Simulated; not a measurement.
# LaRe2, HSE06: a self-consistent calculation at fixed positions

Program: an electronic-structure code (development build), plane waves with its own PAW datasets. The cell is a known structure type with other elements put in, at an estimated volume. It was generated, and needn't be a real material.

## Input

Lengths are in Å, energies in eV and positions fractional. Keys for the starting density, mixing and convergence are left out.

```yaml
crystal:
  lattice:
    - [0.0, 3.14468995, 0.0]
    - [3.14468995, 0.0, 0.0]
    - [1.57234447, 1.57234447, -5.60062679]
  atoms:
    - { symbol: La, position: [0.0, 0.0, 0.0] }
    - { symbol: Re, position: [0.365, 0.365, 0.27], spin: 2.0 }
    - { symbol: Re, position: [0.635, 0.635, 0.73], spin: 2.0 }
kpoints:
  mp_grid: { grid: [6, 6, 3], shift: [0, 0, 0] }
magnetization:
  spin_polarized: true
scf:
  occupations: { method: fermi_dirac, width: 0.0303 }
hamiltonian:
  pseudopotentials: { kind: paw }
  xc: hse06
basis:
  ecutwfc: 420
```

## Result

- Free energy: -27985.3715 eV per cell, -9328.4572 eV per atom (its zero depends on the PAW datasets)
- Energy extrapolated to zero smearing: -27985.3685 eV per cell
- Valence electrons: 41
- k-points at the start of the run: 34
- Spin: collinear
- Total spin moment of the cell: about 2.2 μB

Electrons near each atom are the smooth valence density's integral over a sphere (radii in Å: La 1.40, Re 1.40). The spheres may overlap, only waves up to 11 Å⁻¹ are summed, and the values aren't ionic charges. The spin moments are the program's own, from other spheres that don't overlap.

| Atom | Electrons | Spin moment, μB |
|---|---|---|
| La 1 | 9.28 | 0.07 |
| Re 2 | 13.70 | 0.96 |
| Re 3 | 13.70 | 0.96 |

Long-wave Fourier components of the smooth valence density, as its integral over the cell times exp(-iG·r), in electrons:

| h k l | d, Å | Re | Im |
|---|---|---|---|
| 0 0 1 | 5.601 | 4.99 | 0.00 |
| 0 1 0 | 3.028 | -6.89 | 0.00 |
| 0 1 1 | 3.028 | -6.89 | 0.00 |
| 1 0 0 | 3.028 | -6.89 | 0.00 |
| 1 0 1 | 3.028 | -6.89 | 0.00 |
| 0 0 2 | 2.800 | -11.2 | 0.00 |
| 0 1 -1 | 2.405 | 12.6 | 0.00 |
| 1 0 -1 | 2.405 | 12.6 | 0.00 |
| 0 1 2 | 2.405 | 12.6 | 0.00 |
| 1 0 2 | 2.405 | 12.6 | 0.00 |
| 1 1 1 | 2.224 | 12.8 | 0.00 |
| 1 -1 0 | 2.224 | 12.8 | 0.00 |
| 1 1 0 | 2.067 | 0.39 | 0.00 |
| 1 1 2 | 2.067 | 0.40 | 0.00 |

This state isn't known to be the ground state.
